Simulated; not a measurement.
# ErGa2Os3, r2SCAN +U: a self-consistent calculation at fixed positions

Program: an electronic-structure code (development build), plane waves with its own PAW datasets. The cell is a known structure type with other elements put in, at an estimated volume. It was generated, and needn't be a real material.

## Input

Lengths are in Å, energies in eV and positions fractional. Keys for the starting density, mixing and convergence are left out.

```yaml
crystal:
  lattice:
    - [6.03718649, 0.0, 0.0]
    - [-3.01859274, 5.22835898, 0.0]
    - [0.0, 0.0, 3.25306286]
  atoms:
    - { symbol: Er, position: [0.0, 0.0, 0.0], spin: 3.0 }
    - { symbol: Ga, position: [0.3333, 0.6667, 0.0] }
    - { symbol: Ga, position: [0.6666, 0.3333, 0.0] }
    - { symbol: Os, position: [0.5, 0.0, 0.5], spin: 2.0 }
    - { symbol: Os, position: [0.5, 0.5, 0.5], spin: 2.0 }
    - { symbol: Os, position: [0.0, 0.5, 0.5], spin: 2.0 }
kpoints:
  mp_grid: { grid: [4, 4, 6], shift: [0.0, 0.0, 0.0] }
magnetization:
  spin_polarized: true
scf:
  occupations: { method: fermi_dirac, width: 0.0492 }
hamiltonian:
  pseudopotentials: { kind: paw }
  xc: r2scan
  hubbard:
    projectors: all-electron-ortho-atomic
    sites: [{ species: Er, l: f, u_eff: 5.45 }]
basis:
  ecutwfc: 500
```

## Result

- Free energy: -53870.9349 eV per cell, -8978.4892 eV per atom (its zero depends on the PAW datasets)
- Energy extrapolated to zero smearing: -53870.9120 eV per cell
- Valence electrons: 96
- k-points at the start of the run: 52 (the crystal's symmetry wasn't imposed)
- Spin: collinear
- Total spin moment of the cell: about 2.4 μB

Electrons near each atom are the smooth valence density's integral over a sphere (radii in Å: Er 1.40, Ga 1.40, Os 1.40). The spheres may overlap, only waves up to 11 Å⁻¹ are summed, and the values aren't ionic charges. The spin moments are the program's own, from other spheres that don't overlap.

| Atom | Electrons | Spin moment, μB |
|---|---|---|
| Er 1 | 19.59 | 3.12 |
| Ga 2 | 13.26 | 0.00 |
| Ga 3 | 13.26 | 0.00 |
| Os 4 | 15.00 | -0.21 |
| Os 5 | 15.00 | -0.21 |
| Os 6 | 15.00 | -0.21 |

Eigenvalues of the Hubbard occupation matrices (spin up; spin down):

- Er 1 4f: 1.00 1.00 1.00 1.00 1.00 1.00 1.00; 0.00 0.00 0.01 1.00 1.00 1.00 1.00

Long-wave Fourier components of the smooth valence density, as its integral over the cell times exp(-iG·r), in electrons:

| h k l | d, Å | Re | Im |
|---|---|---|---|
| 0 1 0 | 5.228 | -5.95 | 0.00 |
| 1 0 0 | 5.228 | -5.96 | 0.00 |
| 1 -1 0 | 5.228 | -5.96 | 0.00 |
| 0 0 1 | 3.253 | 4.49 | 0.00 |
| 1 1 0 | 3.019 | 23.3 | 0.01 |
| 1 -2 0 | 3.019 | 23.3 | 0.01 |
| 2 -1 0 | 3.019 | 23.3 | 0.01 |
| 0 1 1 | 2.762 | 13.1 | 0.00 |
| 0 1 -1 | 2.762 | 13.1 | 0.00 |
| 1 0 1 | 2.762 | 13.1 | 0.00 |
| 1 0 -1 | 2.762 | 13.1 | 0.00 |
| 1 -1 1 | 2.762 | 13.1 | 0.00 |
| 1 -1 -1 | 2.762 | 13.1 | 0.00 |
| 0 2 0 | 2.614 | 27.7 | 0.00 |

This state isn't known to be the ground state. An open f shell has many self-consistent states, and a run often ends in a higher one.
